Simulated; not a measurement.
# SbCl6, a composed functional: a self-consistent calculation at fixed positions

Program: an electronic-structure code (development build), plane waves with its own PAW datasets. The system is an isolated atom, molecule or cluster in a periodic box.

## Input

Lengths are in Å, energies in eV and positions fractional. Keys for the starting density, mixing and convergence are left out.

```yaml
crystal:
  lattice:
    - [16.122864, 0.0, 0.0]
    - [0.0, 16.122864, 0.0]
    - [0.0, 0.0, 16.122864]
  atoms:
    - { symbol: Sb, position: [0.5, 0.5, 0.5] }
    - { symbol: Cl, position: [0.64333226, 0.5, 0.5] }
    - { symbol: Cl, position: [0.5, 0.64333226, 0.5] }
    - { symbol: Cl, position: [0.35666774, 0.5, 0.5] }
    - { symbol: Cl, position: [0.5, 0.35666774, 0.5] }
    - { symbol: Cl, position: [0.5, 0.5, 0.64333226] }
    - { symbol: Cl, position: [0.5, 0.5, 0.35666774] }
kpoints:
  mp_grid: { grid: [1, 1, 1], shift: [0.0, 0.0, 0.0] }
magnetization:
  spin_polarized: false
scf:
  occupations: { method: gaussian, width: 0.0237 }
  lower_state_search: "off"
hamiltonian:
  pseudopotentials: { kind: paw }
  xc: { exchange: r2scan, correlation: pbesol }
basis:
  ecutwfc: 500
```

## Result

- Free energy: -13031.4251 eV per cell, -1861.6322 eV per atom (its zero depends on the PAW datasets)
- Energy extrapolated to zero smearing: -13031.4125 eV per cell
- Valence electrons: 57
- k-points at the start of the run: 1
- Spin: not polarised

Electrons near each atom are the smooth valence density's integral over a sphere (radii in Å: Sb 1.40, Cl 1.28). The spheres may overlap, only waves up to 11 Å⁻¹ are summed, and the values aren't ionic charges.

| Atom | Electrons |
|---|---|
| Sb 1 | 13.44 |
| Cl 2 | 6.23 |
| Cl 3 | 6.23 |
| Cl 4 | 6.23 |
| Cl 5 | 6.23 |
| Cl 6 | 6.23 |
| Cl 7 | 6.23 |

Long-wave Fourier components of the smooth valence density, as its integral over the cell times exp(-iG·r), in electrons:

| h k l | d, Å | Re | Im |
|---|---|---|---|
| 0 0 1 | 16.123 | -50.4 | 0.00 |
| 0 1 0 | 16.123 | -50.4 | 0.00 |
| 1 0 0 | 16.123 | -50.4 | 0.00 |
| 0 1 1 | 11.401 | 44.1 | 0.00 |
| 0 1 -1 | 11.401 | 44.1 | 0.00 |
| 1 0 1 | 11.401 | 44.1 | 0.00 |
| 1 0 -1 | 11.401 | 44.1 | 0.00 |
| 1 1 0 | 11.401 | 44.1 | 0.00 |
| 1 -1 0 | 11.401 | 44.1 | 0.00 |
| 1 1 1 | 9.309 | -38.1 | 0.00 |
| 1 1 -1 | 9.309 | -38.1 | 0.00 |
| 1 -1 1 | 9.309 | -38.1 | 0.00 |
| 1 -1 -1 | 9.309 | -38.1 | 0.00 |
| 0 0 2 | 8.061 | 36.0 | 0.00 |

This state isn't known to be the ground state.
